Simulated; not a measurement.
# Cs2Se2Eu2, r2SCAN: a self-consistent calculation at fixed positions

Program: an electronic-structure code (development build), plane waves with its own PAW datasets. The cell is a known structure type with other elements put in, then strained and with its atoms displaced. It was generated, and needn't be a real material.

## Input

Lengths are in Å, energies in eV and positions fractional. Keys for the starting density, mixing and convergence are left out.

```yaml
crystal:
  lattice:
    - [5.173585, -0.040271, -0.066758]
    - [-0.040271, 5.253868, -0.034778]
    - [-0.10819, -0.056363, 8.431227]
  atoms:
    - { symbol: Cs, position: [0.24391, 0.244134, 0.650144] }
    - { symbol: Cs, position: [0.734139, 0.740645, 0.345505] }
    - { symbol: Se, position: [0.251969, 0.241565, 0.204562] }
    - { symbol: Se, position: [0.74124, 0.740255, 0.797555] }
    - { symbol: Eu, position: [0.755511, 0.256626, 0.005558] }
    - { symbol: Eu, position: [0.233565, 0.744813, 0.000284] }
kpoints:
  mp_grid: { grid: [4, 4, 2], shift: [0.0, 0.0, 0.0] }
magnetization:
  spin_polarized: false
scf:
  occupations: { method: fermi_dirac }
hamiltonian:
  pseudopotentials: { kind: paw }
  xc: r2scan
total_charge: -2
basis:
  ecutwfc: 500
```

## Result

- Free energy: -39861.2185 eV per cell, -6643.5364 eV per atom (its zero depends on the PAW datasets)
- Energy extrapolated to zero smearing: -39860.9465 eV per cell
- Valence electrons: 86
- k-points at the start of the run: 20
- Spin: not polarised

Electrons near each atom are the smooth valence density's integral over a sphere (radii in Å: Cs 1.40, Se 1.40, Eu 1.40). The spheres may overlap, only waves up to 11 Å⁻¹ are summed, and the values aren't ionic charges.

| Atom | Electrons |
|---|---|
| Cs 1 | 6.77 |
| Cs 2 | 6.77 |
| Se 3 | 15.10 |
| Se 4 | 15.09 |
| Eu 5 | 14.95 |
| Eu 6 | 14.95 |

Long-wave Fourier components of the smooth valence density, as its integral over the cell times exp(-iG·r), in electrons:

| h k l | d, Å | Re | Im |
|---|---|---|---|
| 0 0 1 | 8.428 | 31.2 | -0.76 |
| 0 1 0 | 5.253 | -1.27 | 0.00 |
| 1 0 0 | 5.172 | 0.58 | 0.02 |
| 0 1 -1 | 4.486 | 16.5 | 1.33 |
| 1 0 -1 | 4.460 | 18.3 | 0.32 |
| 0 1 1 | 4.431 | -18.4 | -0.73 |
| 1 0 1 | 4.358 | -15.0 | 0.35 |
| 0 0 2 | 4.214 | -0.27 | -0.71 |
| 1 -1 0 | 3.715 | 10.5 | -1.61 |
| 1 1 0 | 3.657 | -10.4 | -2.23 |
| 1 -1 -1 | 3.410 | -18.3 | -1.50 |
| 1 1 -1 | 3.389 | 18.0 | 0.84 |
| 1 -1 1 | 3.388 | -19.3 | -0.84 |
| 1 1 1 | 3.321 | 18.8 | 0.30 |

This state isn't known to be the ground state.
